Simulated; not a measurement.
# Al4As4, a composed functional: a self-consistent calculation at fixed positions

Program: an electronic-structure code (development build), plane waves with its own PAW datasets. The cell is strained, with displaced atoms. It was generated, and needn't be a real material.

## Input

Lengths are in Å, energies in eV and positions fractional. Keys for the starting density, mixing and convergence are left out.

```yaml
crystal:
  lattice:
    - [-2.818117, 2.782471, 5.600312]
    - [2.805614, -2.844078, 5.624864]
    - [2.805675, 2.807084, -0.018528]
  atoms:
    - { symbol: Al, position: [0.005018, 0.003863, 0.009425] }
    - { symbol: Al, position: [0.999823, 0.510236, 0.496051] }
    - { symbol: Al, position: [0.490052, 0.003057, 0.498568] }
    - { symbol: Al, position: [0.502767, 0.497224, 0.992392] }
    - { symbol: As, position: [0.125873, 0.131895, 0.504711] }
    - { symbol: As, position: [0.124621, 0.629646, 0.012419] }
    - { symbol: As, position: [0.611465, 0.126984, 0.998373] }
    - { symbol: As, position: [0.630142, 0.627517, 0.486551] }
kpoints:
  mp_grid: { grid: [3, 3, 5], shift: [0.0, 0.5, 0.0] }
magnetization:
  spin_polarized: false
scf:
  occupations: { method: fermi_dirac }
  lower_state_search: "off"
hamiltonian:
  pseudopotentials: { kind: paw }
  xc: { exchange: b88, correlation: lda }
basis:
  ecutwfc: 420
```

## Result

- Free energy: -21832.3394 eV per cell, -2729.0424 eV per atom (its zero depends on the PAW datasets)
- Energy extrapolated to zero smearing: -21832.3394 eV per cell
- Valence electrons: 72
- k-points at the start of the run: 23
- Spin: not polarised

Electrons near each atom are the smooth valence density's integral over a sphere (radii in Å: Al 1.40, As 1.40). The spheres may overlap, only waves up to 11 Å⁻¹ are summed, and the values aren't ionic charges.

| Atom | Electrons |
|---|---|
| Al 1 | 2.23 |
| Al 2 | 2.31 |
| Al 3 | 2.34 |
| Al 4 | 2.26 |
| As 5 | 14.45 |
| As 6 | 14.44 |
| As 7 | 14.41 |
| As 8 | 14.42 |

Long-wave Fourier components of the smooth valence density, as its integral over the cell times exp(-iG·r), in electrons:

| h k l | d, Å | Re | Im |
|---|---|---|---|
| 0 1 0 | 6.509 | -0.10 | -0.09 |
| 1 0 0 | 6.471 | -0.51 | -0.72 |
| 1 1 0 | 5.612 | -1.89 | -0.06 |
| 1 -1 0 | 3.978 | 0.06 | -1.50 |
| 0 0 1 | 3.969 | 0.00 | -1.51 |
| 0 1 -1 | 3.397 | -1.28 | -1.18 |
| 1 2 0 | 3.394 | -1.11 | 0.94 |
| 1 0 -1 | 3.391 | -1.09 | -0.87 |
| 0 1 1 | 3.380 | 1.93 | 1.74 |
| 2 1 0 | 3.378 | 1.68 | -1.45 |
| 1 0 1 | 3.376 | -0.65 | -0.70 |
| 1 1 -1 | 3.255 | 3.16 | 42.8 |
| 0 2 0 | 3.255 | 0.58 | -43.1 |
| 2 0 0 | 3.236 | 3.74 | -42.6 |

This state isn't known to be the ground state.
